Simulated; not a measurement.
# Ce3Au3In3, PBE: a self-consistent calculation at fixed positions

Program: an electronic-structure code (development build), plane waves with its own PAW datasets. The cell matches entry 1510084 of the Crystallography Open Database, at 1.020 times its volume per atom.

## Input

Lengths are in Å, energies in eV and positions fractional. Keys for the starting density, mixing and convergence are left out.

```yaml
crystal:
  lattice:
    - [3.874742, 6.711246, 0.0]
    - [-3.874742, 6.711246, 0.0]
    - [0.0, 0.0, 4.284464]
  atoms:
    - { symbol: Ce, position: [0.585, 0.415, 0.5] }
    - { symbol: Ce, position: [0.415, 0.0, 0.5] }
    - { symbol: Ce, position: [0.0, 0.585, 0.5] }
    - { symbol: Au, position: [0.0, 0.0, 0.5] }
    - { symbol: Au, position: [0.3333, 0.3334, 0.0] }
    - { symbol: Au, position: [0.6667, 0.6666, 0.0] }
    - { symbol: In, position: [0.245, 0.755, 0.0] }
    - { symbol: In, position: [0.755, 1.0, 0.0] }
    - { symbol: In, position: [0.0, 0.245, 0.0] }
kpoints:
  mp_grid: { grid: [3, 3, 4], shift: [0.0, 0.0, 0.0] }
magnetization:
  spin_polarized: false
scf:
  occupations: { method: fermi_dirac }
  lower_state_search: "off"
hamiltonian:
  pseudopotentials: { kind: paw }
  xc: pbe
basis:
  ecutwfc: 420
```

## Result

- Free energy: -75974.2104 eV per cell, -8441.5789 eV per atom (its zero depends on the PAW datasets)
- Energy extrapolated to zero smearing: -75973.8067 eV per cell
- Valence electrons: 132
- k-points at the start of the run: 12
- Spin: not polarised

Electrons near each atom are the smooth valence density's integral over a sphere (radii in Å: Ce 1.40, Au 1.40, In 1.40). The spheres may overlap, only waves up to 11 Å⁻¹ are summed, and the values aren't ionic charges.

| Atom | Electrons |
|---|---|
| Ce 1 | 9.29 |
| Ce 2 | 9.29 |
| Ce 3 | 9.29 |
| Au 4 | 17.94 |
| Au 5 | 17.90 |
| Au 6 | 17.90 |
| In 7 | 11.52 |
| In 8 | 11.52 |
| In 9 | 11.52 |

Long-wave Fourier components of the smooth valence density, as its integral over the cell times exp(-iG·r), in electrons:

| h k l | d, Å | Re | Im |
|---|---|---|---|
| 0 1 0 | 6.711 | 5.18 | 0.00 |
| 1 1 0 | 6.711 | 5.20 | 0.00 |
| 1 0 0 | 6.711 | 5.20 | 0.00 |
| 0 0 1 | 4.285 | 22.4 | 0.00 |
| 1 2 0 | 3.875 | 25.7 | 5.45 |
| 1 -1 0 | 3.875 | 25.7 | 5.45 |
| 2 1 0 | 3.875 | 25.7 | -5.45 |
| 0 1 1 | 3.611 | -13.4 | 0.00 |
| 0 1 -1 | 3.611 | -13.4 | 0.00 |
| 1 1 1 | 3.611 | -13.4 | 0.00 |
| 1 1 -1 | 3.611 | -13.4 | 0.00 |
| 1 0 1 | 3.611 | -13.4 | 0.00 |
| 1 0 -1 | 3.611 | -13.4 | 0.00 |
| 0 2 0 | 3.356 | 2.29 | 0.00 |

This state isn't known to be the ground state.
